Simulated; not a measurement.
# O6Tb2H6, PBE: a self-consistent calculation at fixed positions

Program: an electronic-structure code (development build), plane waves with its own PAW datasets. The cell matches entry 2106244 of the Crystallography Open Database, at 1.047 times its volume per atom.

## Input

Lengths are in Å, energies in eV and positions fractional. Keys for the starting density, mixing and convergence are left out.

```yaml
crystal:
  lattice:
    - [6.406206, 0.0, 0.0]
    - [-3.203103, 5.547939, 0.0]
    - [0.0, 0.0, 3.656047]
  atoms:
    - { symbol: O, position: [0.3946, 0.3117, 0.25] }
    - { symbol: O, position: [0.0829, 0.3946, 0.75] }
    - { symbol: O, position: [0.6883, 0.0829, 0.25] }
    - { symbol: O, position: [0.6054, 0.6883, 0.75] }
    - { symbol: O, position: [0.9171, 0.6054, 0.25] }
    - { symbol: O, position: [0.3117, 0.9171, 0.75] }
    - { symbol: Tb, position: [0.3333, 0.6667, 0.25] }
    - { symbol: Tb, position: [0.6666, 0.3333, 0.75] }
    - { symbol: H, position: [0.2754, 0.1426, 0.25] }
    - { symbol: H, position: [0.1328, 0.2754, 0.75] }
    - { symbol: H, position: [0.8574, 0.1328, 0.25] }
    - { symbol: H, position: [0.7246, 0.8574, 0.75] }
    - { symbol: H, position: [0.8672, 0.7246, 0.25] }
    - { symbol: H, position: [0.1426, 0.8672, 0.75] }
kpoints:
  mp_grid: { grid: [3, 3, 5], shift: [0.0, 0.0, 0.5] }
magnetization:
  spin_polarized: false
scf:
  occupations: { method: fermi_dirac, width: 0.0225 }
  lower_state_search: "off"
hamiltonian:
  pseudopotentials: { kind: paw }
  xc: pbe
basis:
  ecutwfc: 420
```

## Result

- Free energy: -23386.1450 eV per cell, -1670.4389 eV per atom (its zero depends on the PAW datasets)
- Energy extrapolated to zero smearing: -23386.0809 eV per cell
- Valence electrons: 80
- k-points at the start of the run: 15
- Spin: not polarised

Electrons near each atom are the smooth valence density's integral over a sphere (radii in Å: O 0.95, Tb 1.40, H 0.66). The spheres may overlap, only waves up to 11 Å⁻¹ are summed, and the values aren't ionic charges.

| Atom | Electrons |
|---|---|
| O 1 | 5.84 |
| O 2 | 5.84 |
| O 3 | 5.84 |
| O 4 | 5.84 |
| O 5 | 5.84 |
| O 6 | 5.84 |
| Tb 7 | 16.70 |
| Tb 8 | 16.70 |
| H 9 | 1.07 |
| H 10 | 1.07 |
| H 11 | 1.07 |
| H 12 | 1.07 |
| H 13 | 1.07 |
| H 14 | 1.07 |

Long-wave Fourier components of the smooth valence density, as its integral over the cell times exp(-iG·r), in electrons:

| h k l | d, Å | Re | Im |
|---|---|---|---|
| 0 1 0 | 5.548 | -17.5 | 0.00 |
| 1 0 0 | 5.548 | -17.6 | 0.00 |
| 1 -1 0 | 5.548 | -17.6 | 0.00 |
| 1 1 0 | 3.203 | 12.8 | 0.01 |
| 1 -2 0 | 3.203 | 12.8 | 0.01 |
| 2 -1 0 | 3.203 | 12.8 | 0.02 |
| 0 1 1 | 3.053 | 12.3 | 0.00 |
| 0 1 -1 | 3.053 | -12.3 | 0.00 |
| 1 0 1 | 3.053 | -12.3 | -0.01 |
| 1 0 -1 | 3.053 | 12.3 | 0.01 |
| 1 -1 1 | 3.053 | 12.3 | 0.01 |
| 1 -1 -1 | 3.053 | -12.3 | -0.01 |
| 0 2 0 | 2.774 | -12.0 | 0.00 |
| 2 0 0 | 2.774 | -12.0 | -0.01 |

A later search on this cell and these settings reached a state 15 meV per atom lower, so the state above isn't the ground state.
